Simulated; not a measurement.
# Tl2O2, r2SCAN: a self-consistent calculation at fixed positions

Program: an electronic-structure code (development build), plane waves with its own PAW datasets. The cell is a known structure type with other elements put in, at an estimated volume. It was generated, and needn't be a real material.

## Input

Lengths are in Å, energies in eV and positions fractional. Keys for the starting density, mixing and convergence are left out.

```yaml
crystal:
  lattice:
    - [3.941159, 0.0, 0.0]
    - [-1.97058, 3.413148, 0.0]
    - [0.0, 0.0, 6.316287]
  atoms:
    - { symbol: Tl, position: [0.66667, 0.33333, 0.0] }
    - { symbol: Tl, position: [0.33334, 0.66667, 0.5] }
    - { symbol: O, position: [0.66667, 0.33333, 0.345] }
    - { symbol: O, position: [0.33334, 0.66667, 0.845] }
kpoints:
  mp_grid: { grid: [5, 5, 3], shift: [0.0, 0.0, 0.0] }
magnetization:
  spin_polarized: false
scf:
  occupations: { method: gaussian, width: 0.094 }
  lower_state_search: "off"
hamiltonian:
  pseudopotentials: { kind: paw }
  xc: r2scan
basis:
  ecutwfc: 500
```

## Result

- Free energy: -24051.0313 eV per cell, -6012.7578 eV per atom (its zero depends on the PAW datasets)
- Energy extrapolated to zero smearing: -24051.0276 eV per cell
- Valence electrons: 38
- k-points at the start of the run: 10
- Spin: not polarised

Electrons near each atom are the smooth valence density's integral over a sphere (radii in Å: Tl 1.40, O 0.95). The spheres may overlap, only waves up to 11 Å⁻¹ are summed, and the values aren't ionic charges.

| Atom | Electrons |
|---|---|
| Tl 1 | 11.17 |
| Tl 2 | 11.17 |
| O 3 | 5.52 |
| O 4 | 5.52 |

Long-wave Fourier components of the smooth valence density, as its integral over the cell times exp(-iG·r), in electrons:

| h k l | d, Å | Re | Im |
|---|---|---|---|
| 1 0 0 | 3.413 | -12.7 | 0.00 |
| 1 -1 0 | 3.413 | -12.7 | 0.00 |
| 0 1 0 | 3.413 | -12.7 | 0.00 |
| 0 0 2 | 3.158 | 11.1 | 8.75 |
| 0 1 1 | 3.003 | -6.41 | -7.62 |
| 0 1 -1 | 3.003 | 6.41 | -7.62 |
| 1 0 1 | 3.003 | 6.41 | 7.62 |
| 1 0 -1 | 3.003 | -6.41 | 7.62 |
| 1 -1 1 | 3.003 | -6.41 | -7.62 |
| 1 -1 -1 | 3.003 | 6.41 | -7.62 |
| 0 1 2 | 2.318 | -3.71 | -3.31 |
| 0 1 -2 | 2.318 | -3.71 | 3.31 |
| 1 0 2 | 2.318 | -3.71 | -3.31 |
| 1 0 -2 | 2.318 | -3.71 | 3.31 |

This state isn't known to be the ground state.
